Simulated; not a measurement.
# Br2N2Hf2, PBE: a self-consistent calculation at fixed positions

Program: an electronic-structure code (development build), plane waves with its own PAW datasets. The cell matches entry 1532008 of the Crystallography Open Database, at 1.005 times its volume per atom.

## Input

Lengths are in Å, energies in eV and positions fractional. Keys for the starting density, mixing and convergence are left out.

```yaml
crystal:
  lattice:
    - [4.12364, 0.0, 0.0]
    - [0.0, 3.567077, 0.0]
    - [0.0, 0.0, 8.658993]
  atoms:
    - { symbol: Br, position: [0.25, 0.25, 0.3393] }
    - { symbol: Br, position: [0.75, 0.75, 0.6607] }
    - { symbol: "N", position: [0.25, 0.25, 0.959] }
    - { symbol: "N", position: [0.75, 0.75, 0.041] }
    - { symbol: Hf, position: [0.25, 0.75, 0.1] }
    - { symbol: Hf, position: [0.75, 0.25, 0.9] }
kpoints:
  mp_grid: { grid: [5, 5, 2], shift: [0.5, 0.5, 0.0] }
magnetization:
  spin_polarized: false
scf:
  occupations: { method: fermi_dirac }
  lower_state_search: "off"
hamiltonian:
  pseudopotentials: { kind: paw }
  xc: pbe
basis:
  ecutwfc: 420
```

## Result

- Free energy: -37786.9775 eV per cell, -6297.8296 eV per atom (its zero depends on the PAW datasets)
- Energy extrapolated to zero smearing: -37786.9775 eV per cell
- Valence electrons: 76
- k-points at the start of the run: 18
- Spin: not polarised

Electrons near each atom are the smooth valence density's integral over a sphere (radii in Å: Br 1.40, N 1.02, Hf 1.40). The spheres may overlap, only waves up to 11 Å⁻¹ are summed, and the values aren't ionic charges.

| Atom | Electrons |
|---|---|
| Br 1 | 6.13 |
| Br 2 | 6.13 |
| N 3 | 5.06 |
| N 4 | 5.06 |
| Hf 5 | 24.23 |
| Hf 6 | 24.23 |

Long-wave Fourier components of the smooth valence density, as its integral over the cell times exp(-iG·r), in electrons:

| h k l | d, Å | Re | Im |
|---|---|---|---|
| 0 0 1 | 8.659 | 42.1 | 0.00 |
| 0 0 2 | 4.330 | 16.4 | 0.00 |
| 1 0 1 | 3.723 | -27.5 | 0.00 |
| 1 0 -1 | 3.723 | 27.5 | 0.00 |
| 0 1 1 | 3.298 | 17.7 | 0.00 |
| 0 1 -1 | 3.298 | -17.7 | 0.00 |
| 1 0 2 | 2.986 | -24.4 | 0.00 |
| 1 0 -2 | 2.986 | 24.4 | 0.00 |
| 0 0 3 | 2.886 | -0.12 | 0.00 |
| 0 1 2 | 2.753 | 38.6 | 0.00 |
| 0 1 -2 | 2.753 | -38.6 | 0.00 |
| 1 1 0 | 2.698 | 21.2 | 0.00 |
| 1 -1 0 | 2.698 | -21.2 | 0.00 |
| 1 1 1 | 2.576 | 21.4 | 0.00 |

This state isn't known to be the ground state.
